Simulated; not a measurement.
# K4, a composed functional: a self-consistent calculation at fixed positions

Program: an electronic-structure code (development build), plane waves with its own PAW datasets. The cell is a known structure type with other elements put in, then strained and with its atoms displaced. It was generated, and needn't be a real material.

## Input

Lengths are in Å, energies in eV and positions fractional. Keys for the starting density, mixing and convergence are left out.

```yaml
crystal:
  lattice:
    - [-2.700626, 2.700616, 5.40122]
    - [2.700582, -2.700574, 5.401177]
    - [2.700595, 2.700586, 0.0]
  atoms:
    - { symbol: K, position: [0.048198, 0.005753, 0.964045] }
    - { symbol: K, position: [0.042044, 0.465559, 0.58579] }
    - { symbol: K, position: [0.549543, 0.990474, 0.536189] }
    - { symbol: K, position: [0.558192, 0.521606, 0.047689] }
kpoints:
  mp_grid: { grid: [3, 3, 5], shift: [0.0, 0.0, 0.5] }
magnetization:
  spin_polarized: false
scf:
  occupations: { method: gaussian, width: 0.1953 }
  lower_state_search: "off"
hamiltonian:
  pseudopotentials: { kind: paw }
  xc: { exchange: { slater: 0.75, pbe: 0.25 }, correlation: lyp }
basis:
  ecutwfc: 420
```

## Result

- Free energy: -5968.8603 eV per cell, -1492.2151 eV per atom (its zero depends on the PAW datasets)
- Energy extrapolated to zero smearing: -5968.8303 eV per cell
- Valence electrons: 36
- k-points at the start of the run: 23
- Spin: not polarised

Electrons near each atom are the smooth valence density's integral over a sphere (radii in Å: K 1.40). The spheres may overlap, only waves up to 11 Å⁻¹ are summed, and the values aren't ionic charges.

| Atom | Electrons |
|---|---|
| K 1 | 7.87 |
| K 2 | 7.87 |
| K 3 | 7.86 |
| K 4 | 7.87 |

Long-wave Fourier components of the smooth valence density, as its integral over the cell times exp(-iG·r), in electrons:

| h k l | d, Å | Re | Im |
|---|---|---|---|
| 1 0 0 | 6.237 | 0.25 | 0.79 |
| 0 1 0 | 6.237 | 0.23 | -0.42 |
| 1 1 0 | 5.401 | -1.04 | -3.66 |
| 1 -1 0 | 3.819 | 0.71 | 1.98 |
| 0 0 1 | 3.819 | 0.58 | 3.95 |
| 2 1 0 | 3.257 | 0.25 | -0.33 |
| 1 0 -1 | 3.257 | -0.53 | -4.24 |
| 1 0 1 | 3.257 | 2.00 | 3.98 |
| 0 1 1 | 3.257 | 0.20 | 2.46 |
| 1 2 0 | 3.257 | 0.69 | 3.12 |
| 0 1 -1 | 3.257 | -1.34 | -0.10 |
| 2 0 0 | 3.118 | 16.7 | -12.0 |
| 1 1 -1 | 3.118 | 19.1 | -1.48 |
| 1 1 1 | 3.118 | 17.6 | -9.52 |

This state isn't known to be the ground state.
